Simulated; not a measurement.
# ZrAu3, r2SCAN: a self-consistent calculation at fixed positions

Program: an electronic-structure code (development build), plane waves with its own PAW datasets. The cell is a known structure type with other elements put in, at an estimated volume. It was generated, and needn't be a real material.

## Input

Lengths are in Å, energies in eV and positions fractional. Keys for the starting density, mixing and convergence are left out.

```yaml
crystal:
  lattice:
    - [4.279855, 0.0, 0.0]
    - [0.0, 4.279855, 0.0]
    - [0.0, 0.0, 4.279855]
  atoms:
    - { symbol: Zr, position: [0.0, 0.0, 0.0] }
    - { symbol: Au, position: [0.0, 0.5, 0.5] }
    - { symbol: Au, position: [0.5, 0.0, 0.5] }
    - { symbol: Au, position: [0.5, 0.5, 0.0] }
kpoints:
  mp_grid: { grid: [4, 4, 4], shift: [0.0, 0.0, 0.0] }
magnetization:
  spin_polarized: false
scf:
  occupations: { method: fermi_dirac, width: 0.0899 }
  lower_state_search: "off"
hamiltonian:
  pseudopotentials: { kind: paw }
  xc: r2scan
basis:
  ecutwfc: 500
```

## Result

- Free energy: -43686.5918 eV per cell, -10921.6479 eV per atom (its zero depends on the PAW datasets)
- Energy extrapolated to zero smearing: -43686.5382 eV per cell
- Valence electrons: 69
- k-points at the start of the run: 10
- Spin: not polarised

Electrons near each atom are the smooth valence density's integral over a sphere (radii in Å: Zr 1.40, Au 1.40). The spheres may overlap, only waves up to 11 Å⁻¹ are summed, and the values aren't ionic charges.

| Atom | Electrons |
|---|---|
| Zr 1 | 9.74 |
| Au 2 | 17.88 |
| Au 3 | 17.88 |
| Au 4 | 17.88 |

Long-wave Fourier components of the smooth valence density, as the integral over the cell of the density times exp(-iG·r), in electrons:

| h k l | d, Å | Re | Im |
|---|---|---|---|
| 0 0 1 | 4.280 | -6.85 | 0.00 |
| 0 1 0 | 4.280 | -6.85 | 0.00 |
| 1 0 0 | 4.280 | -6.85 | 0.00 |
| 0 1 1 | 3.026 | -5.97 | 0.00 |
| 0 1 -1 | 3.026 | -5.97 | 0.00 |
| 1 0 1 | 3.026 | -5.97 | 0.00 |
| 1 0 -1 | 3.026 | -5.97 | 0.00 |
| 1 1 0 | 3.026 | -5.97 | 0.00 |
| 1 -1 0 | 3.026 | -5.97 | 0.00 |
| 1 1 1 | 2.471 | 33.2 | 0.00 |
| 1 1 -1 | 2.471 | 33.2 | 0.00 |
| 1 -1 1 | 2.471 | 33.2 | 0.00 |
| 1 -1 -1 | 2.471 | 33.2 | 0.00 |
| 0 0 2 | 2.140 | 27.1 | 0.00 |

This state isn't known to be the ground state.
